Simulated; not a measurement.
# Al6Ce6Pd6Nd4Rb4O8, LDA: a self-consistent calculation at fixed positions

Program: an electronic-structure code (development build), plane waves with its own PAW datasets. The cell is a stack of two films. It was generated, and needn't be a real material.

## Input

Lengths are in Å, energies in eV and positions fractional. Keys for the starting density, mixing and convergence are left out.

```yaml
crystal:
  lattice:
    - [3.962492, -0.000266, 0.000499]
    - [0.000507, -7.54185, 0.001493]
    - [0.00305, -0.004794, 24.228504]
  atoms:
    - { symbol: Al, position: [0.403332, 0.757543, 0.029553] }
    - { symbol: Al, position: [0.392392, 0.274684, 0.299037] }
    - { symbol: Al, position: [0.379039, 0.266242, 0.178289] }
    - { symbol: Al, position: [0.386726, 0.785064, 0.448065] }
    - { symbol: Al, position: [0.35998, 0.605887, 0.234988] }
    - { symbol: Al, position: [0.381736, 0.136278, 0.511408] }
    - { symbol: Ce, position: [0.875532, 0.586005, 0.121896] }
    - { symbol: Ce, position: [0.886084, 0.109814, 0.386741] }
    - { symbol: Ce, position: [0.88919, 0.101717, 0.079201] }
    - { symbol: Ce, position: [0.882546, 0.598633, 0.347673] }
    - { symbol: Ce, position: [0.858054, 0.951294, 0.235174] }
    - { symbol: Ce, position: [0.8803, 0.457346, 0.502782] }
    - { symbol: Pd, position: [0.361987, 0.384905, 0.055425] }
    - { symbol: Pd, position: [0.371479, 0.881275, 0.325855] }
    - { symbol: Pd, position: [0.389284, 0.882607, 0.147787] }
    - { symbol: Pd, position: [0.3822, 0.387618, 0.415307] }
    - { symbol: Pd, position: [0.879115, 0.394566, 0.23835] }
    - { symbol: Pd, position: [0.878704, 0.879718, 0.511256] }
    - { symbol: Nd, position: [0.268555, 0.65735, 0.615383] }
    - { symbol: Nd, position: [0.754196, 0.890291, 0.717792] }
    - { symbol: Nd, position: [0.243533, 0.107186, 0.822985] }
    - { symbol: Nd, position: [0.773694, 0.325214, 0.93369] }
    - { symbol: Rb, position: [0.289202, 0.168383, 0.615874] }
    - { symbol: Rb, position: [0.767197, 0.373272, 0.717891] }
    - { symbol: Rb, position: [0.280004, 0.599203, 0.822275] }
    - { symbol: Rb, position: [0.798277, 0.814064, 0.927746] }
    - { symbol: O, position: [0.770261, 0.486985, 0.604444] }
    - { symbol: O, position: [0.256009, 0.70982, 0.712614] }
    - { symbol: O, position: [0.772002, 0.910238, 0.810567] }
    - { symbol: O, position: [0.241915, 0.131889, 0.926637] }
    - { symbol: O, position: [0.761101, 0.85519, 0.629645] }
    - { symbol: O, position: [0.268125, 0.067514, 0.734514] }
    - { symbol: O, position: [0.749891, 0.293337, 0.83286] }
    - { symbol: O, position: [0.281312, 0.497948, 0.945876] }
kpoints:
  mp_grid: { grid: [5, 3, 1], shift: [0.0, 0.0, 0.0] }
magnetization:
  spin_polarized: false
scf:
  occupations: { method: fermi_dirac }
  lower_state_search: "off"
hamiltonian:
  pseudopotentials: { kind: paw }
  xc: lda
basis:
  ecutwfc: 420
```

## Result

- Free energy: -128250.6942 eV per cell, -3772.0792 eV per atom (its zero depends on the PAW datasets)
- Energy extrapolated to zero smearing: -128248.8189 eV per cell
- Valence electrons: 338
- k-points at the start of the run: 8
- Spin: not polarised

Electrons near each atom are the smooth valence density's integral over a sphere (radii in Å: Al 1.40, Ce 1.40, Pd 1.40, Nd 1.40, Rb 1.40, O 0.95). The spheres may overlap, only waves up to 11 Å⁻¹ are summed, and the values aren't ionic charges.

| Atom | Electrons |
|---|---|
| Al 1 | 1.82 |
| Al 2 | 2.09 |
| Al 3 | 2.03 |
| Al 4 | 1.96 |
| Al 5 | 2.15 |
| Al 6 | 2.03 |
| Ce 7 | 9.34 |
| Ce 8 | 9.35 |
| Ce 9 | 9.32 |
| Ce 10 | 9.36 |
| Ce 11 | 9.35 |
| Ce 12 | 9.36 |
| Pd 13 | 17.25 |
| Pd 14 | 17.36 |
| Pd 15 | 17.34 |
| Pd 16 | 17.38 |
| Pd 17 | 17.51 |
| Pd 18 | 17.23 |
| Nd 19 | 11.56 |
| Nd 20 | 11.74 |
| Nd 21 | 11.63 |
| Nd 22 | 11.51 |
| Rb 23 | 7.56 |
| Rb 24 | 7.49 |
| Rb 25 | 7.48 |
| Rb 26 | 7.50 |
| O 27 | 5.57 |
| O 28 | 5.58 |
| O 29 | 5.58 |
| O 30 | 5.51 |
| O 31 | 5.58 |
| O 32 | 5.63 |
| O 33 | 5.56 |
| O 34 | 5.50 |

Long-wave Fourier components of the smooth valence density, as its integral over the cell times exp(-iG·r), in electrons:

| h k l | d, Å | Re | Im |
|---|---|---|---|
| 0 0 1 | 24.229 | -7.87 | -12.1 |
| 0 0 2 | 12.114 | -13.2 | 0.07 |
| 0 0 3 | 8.076 | -3.04 | -9.73 |
| 0 1 0 | 7.542 | 1.97 | -0.11 |
| 0 1 1 | 7.202 | -3.55 | -14.0 |
| 0 1 -1 | 7.200 | -1.31 | -34.4 |
| 0 1 2 | 6.404 | -0.39 | -15.4 |
| 0 1 -2 | 6.401 | -51.0 | -18.0 |
| 0 0 4 | 6.057 | -16.0 | -2.98 |
| 0 1 3 | 5.513 | -21.8 | -6.00 |
| 0 1 -3 | 5.511 | -6.32 | 7.42 |
| 0 0 5 | 4.846 | -11.1 | 6.32 |
| 0 1 4 | 4.723 | 5.22 | -16.1 |
| 0 1 -4 | 4.722 | -4.10 | 1.74 |

This state isn't known to be the ground state.
